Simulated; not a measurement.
# GaMn3N, PBE: a self-consistent calculation at fixed positions

Program: an electronic-structure code (development build), plane waves with its own PAW datasets. The cell is disordered. It was generated, and needn't be a real material.

## Input

Lengths are in Å, energies in eV and positions fractional. Keys for the starting density, mixing and convergence are left out.

```yaml
crystal:
  lattice:
    - [4.504793, -0.080869, 0.128115]
    - [0.017826, 3.631087, 0.102002]
    - [-0.26935, 0.172284, 3.880356]
  atoms:
    - { symbol: Ga, position: [0.405493, 0.358464, 0.795988] }
    - { symbol: Mn, position: [0.277544, 0.825311, 0.162783] }
    - { symbol: Mn, position: [0.720376, 0.942819, 0.549441] }
    - { symbol: Mn, position: [0.903529, 0.326981, 0.036385] }
    - { symbol: "N", position: [0.045618, 0.553646, 0.559309] }
kpoints:
  mp_grid: { grid: [4, 5, 5], shift: [0.0, 0.5, 0.0] }
magnetization:
  spin_polarized: false
scf:
  occupations: { method: fermi_dirac }
  lower_state_search: "off"
hamiltonian:
  pseudopotentials: { kind: paw }
  xc: pbe
basis:
  ecutwfc: 420
```

## Result

- Free energy: -15859.8740 eV per cell, -3171.9748 eV per atom (its zero depends on the PAW datasets)
- Energy extrapolated to zero smearing: -15859.7144 eV per cell
- Valence electrons: 63
- k-points at the start of the run: 51
- Spin: not polarised

Electrons near each atom are the smooth valence density's integral over a sphere (radii in Å: Ga 1.40, Mn 1.40, N 1.02). The spheres may overlap, only waves up to 11 Å⁻¹ are summed, and the values aren't ionic charges.

| Atom | Electrons |
|---|---|
| Ga 1 | 12.74 |
| Mn 2 | 14.64 |
| Mn 3 | 14.61 |
| Mn 4 | 14.77 |
| N 5 | 4.78 |

Long-wave Fourier components of the smooth valence density, as the integral over the cell of the density times exp(-iG·r), in electrons:

| h k l | d, Å | Re | Im |
|---|---|---|---|
| 1 0 0 | 4.503 | 0.81 | -0.11 |
| 0 0 1 | 3.880 | 5.80 | 2.06 |
| 0 1 0 | 3.623 | 0.91 | -2.41 |
| 1 0 -1 | 3.001 | 9.45 | -2.80 |
| 1 0 1 | 2.882 | -1.15 | -16.5 |
| 1 -1 0 | 2.836 | -11.5 | 8.86 |
| 1 1 0 | 2.810 | 2.21 | 3.19 |
| 0 1 1 | 2.748 | 0.78 | -16.3 |
| 0 1 -1 | 2.558 | -19.3 | -3.63 |
| 1 -1 -1 | 2.384 | -7.07 | -21.7 |
| 1 1 1 | 2.309 | -5.51 | -24.6 |
| 2 0 0 | 2.252 | -7.83 | 13.2 |
| 1 1 -1 | 2.244 | 26.7 | -9.27 |
| 1 -1 1 | 2.205 | -9.74 | 8.98 |

This state isn't known to be the ground state. Spin polarisation was switched off, and a magnetic state may lie much lower.
